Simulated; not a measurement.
# IrTiS3, r2SCAN +U: a self-consistent calculation at fixed positions

Program: an electronic-structure code (development build), plane waves with its own PAW datasets. The cell is a known structure type with other elements put in, at an estimated volume. It was generated, and needn't be a real material.

## Input

Lengths are in Å, energies in eV and positions fractional. Keys for the starting density, mixing and convergence are left out.

```yaml
crystal:
  lattice:
    - [4.26713115, 0.0, 0.0]
    - [0.01191605, 4.26710912, 0.0]
    - [0.01191605, 0.01188401, 4.2670991]
  atoms:
    - { symbol: Ir, position: [0.0, 0.0, 0.0], spin: 1.0 }
    - { symbol: Ti, position: [0.488, 0.488, 0.488], spin: 1.0 }
    - { symbol: S, position: [0.5116, 0.5116, 0.0195], spin: 0.0 }
    - { symbol: S, position: [0.0195, 0.5116, 0.5116], spin: 0.0 }
    - { symbol: S, position: [0.5116, 0.0195, 0.5116], spin: 0.0 }
kpoints:
  mp_grid: { grid: [4, 4, 4], shift: [0.0, 0.0, 0.0] }
magnetization:
  spin_polarized: true
scf:
  occupations: { method: fermi_dirac, width: 0.0305 }
hamiltonian:
  pseudopotentials: { kind: paw }
  xc: r2scan
  hubbard:
    projectors: all-electron-ortho-atomic
    sites: [{ species: Ti, l: d, u_eff: 2.05 }]
basis:
  ecutwfc: 500
```

## Result

- Free energy: -17163.8211 eV per cell, -3432.7642 eV per atom (its zero depends on the PAW datasets)
- Energy extrapolated to zero smearing: -17163.8161 eV per cell
- Valence electrons: 47
- k-points at the start of the run: 13
- Spin: collinear
- Total spin moment of the cell: about 2.8 μB

Electrons near each atom are the smooth valence density's integral over a sphere (radii in Å: Ir 1.40, Ti 1.40, S 1.32). The spheres may overlap, only waves up to 11 Å⁻¹ are summed, and the values aren't ionic charges. The spin moments are the program's own, from other spheres that don't overlap.

| Atom | Electrons | Spin moment, μB |
|---|---|---|
| Ir 1 | 15.40 | 1.79 |
| Ti 2 | 12.76 | 0.08 |
| S 3 | 5.72 | 0.14 |
| S 4 | 5.72 | 0.14 |
| S 5 | 5.72 | 0.14 |

Eigenvalues of the Hubbard occupation matrices (spin up; spin down):

- Ti 2 3d: 0.28 0.28 0.28 0.40 0.40; 0.23 0.23 0.24 0.41 0.41

Long-wave Fourier components of the smooth valence density, as its integral over the cell times exp(-iG·r), in electrons:

| h k l | d, Å | Re | Im |
|---|---|---|---|
| 0 1 0 | 4.267 | -0.29 | -0.62 |
| 0 0 1 | 4.267 | -0.29 | -0.62 |
| 1 0 0 | 4.267 | -0.29 | -0.62 |
| 0 1 1 | 3.022 | 14.7 | 1.85 |
| 1 1 0 | 3.022 | 14.7 | 1.85 |
| 1 0 1 | 3.022 | 14.7 | 1.85 |
| 0 1 -1 | 3.013 | 14.7 | 0.00 |
| 1 0 -1 | 3.013 | 14.7 | 0.00 |
| 1 -1 0 | 3.013 | 14.7 | 0.00 |
| 1 1 1 | 2.470 | 7.04 | -2.87 |
| 1 1 -1 | 2.461 | 7.00 | -0.96 |
| 1 -1 1 | 2.461 | 7.00 | -0.96 |
| 1 -1 -1 | 2.461 | 7.00 | 0.96 |
| 0 2 0 | 2.134 | 14.9 | 0.17 |

This state isn't known to be the ground state.
